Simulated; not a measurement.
# F2Eu, PBE: a self-consistent calculation at fixed positions

Program: an electronic-structure code (development build), plane waves with its own PAW datasets. The cell is a crystal's, with a point defect. It was generated, and needn't be a real material.

## Input

Lengths are in Å, energies in eV and positions fractional. Keys for the starting density, mixing and convergence are left out.

```yaml
crystal:
  lattice:
    - [0.003361, 2.786969, 2.835484]
    - [2.820575, 0.015399, 2.823446]
    - [2.849502, 2.803858, -0.013528]
  atoms:
    - { symbol: F, position: [0.934652, 0.017516, 0.043663] }
    - { symbol: F, position: [0.287079, 0.261712, 0.240728] }
    - { symbol: Eu, position: [0.696026, 0.72693, 0.826012] }
kpoints:
  mp_grid: { grid: [6, 6, 6], shift: [0.0, 0.5, 0.5] }
magnetization:
  spin_polarized: false
scf:
  occupations: { method: fermi_dirac }
  lower_state_search: "off"
hamiltonian:
  pseudopotentials: { kind: paw }
  xc: pbe
basis:
  ecutwfc: 420
```

## Result

- Free energy: -10380.6943 eV per cell, -3460.2314 eV per atom (its zero depends on the PAW datasets)
- Energy extrapolated to zero smearing: -10380.2838 eV per cell
- Valence electrons: 31
- k-points at the start of the run: 108
- Spin: not polarised

Electrons near each atom are the smooth valence density's integral over a sphere (radii in Å: F 0.96, Eu 1.40). The spheres may overlap, only waves up to 11 Å⁻¹ are summed, and the values aren't ionic charges.

| Atom | Electrons |
|---|---|
| F 1 | 6.75 |
| F 2 | 6.69 |
| Eu 3 | 14.74 |

Long-wave Fourier components of the smooth valence density, as its integral over the cell times exp(-iG·r), in electrons:

| h k l | d, Å | Re | Im |
|---|---|---|---|
| 0 0 1 | 3.278 | 10.7 | 1.97 |
| 1 1 1 | 3.257 | 7.20 | -4.67 |
| 1 0 0 | 3.251 | 0.48 | 6.48 |
| 0 1 0 | 3.233 | 3.76 | 3.87 |
| 1 1 0 | 2.836 | -8.18 | -1.13 |
| 0 1 1 | 2.833 | -9.13 | 1.12 |
| 1 0 1 | 2.788 | -9.00 | 2.88 |
| 1 0 -1 | 2.014 | 11.2 | 5.81 |
| 1 1 2 | 1.998 | 13.1 | -4.45 |
| 1 2 1 | 1.995 | 13.7 | -0.71 |
| 0 1 -1 | 1.988 | 12.7 | 3.57 |
| 2 1 1 | 1.988 | 12.7 | 1.84 |
| 1 -1 0 | 1.976 | 13.1 | 2.48 |
| 0 1 2 | 1.716 | -0.78 | -1.87 |

This state isn't known to be the ground state.
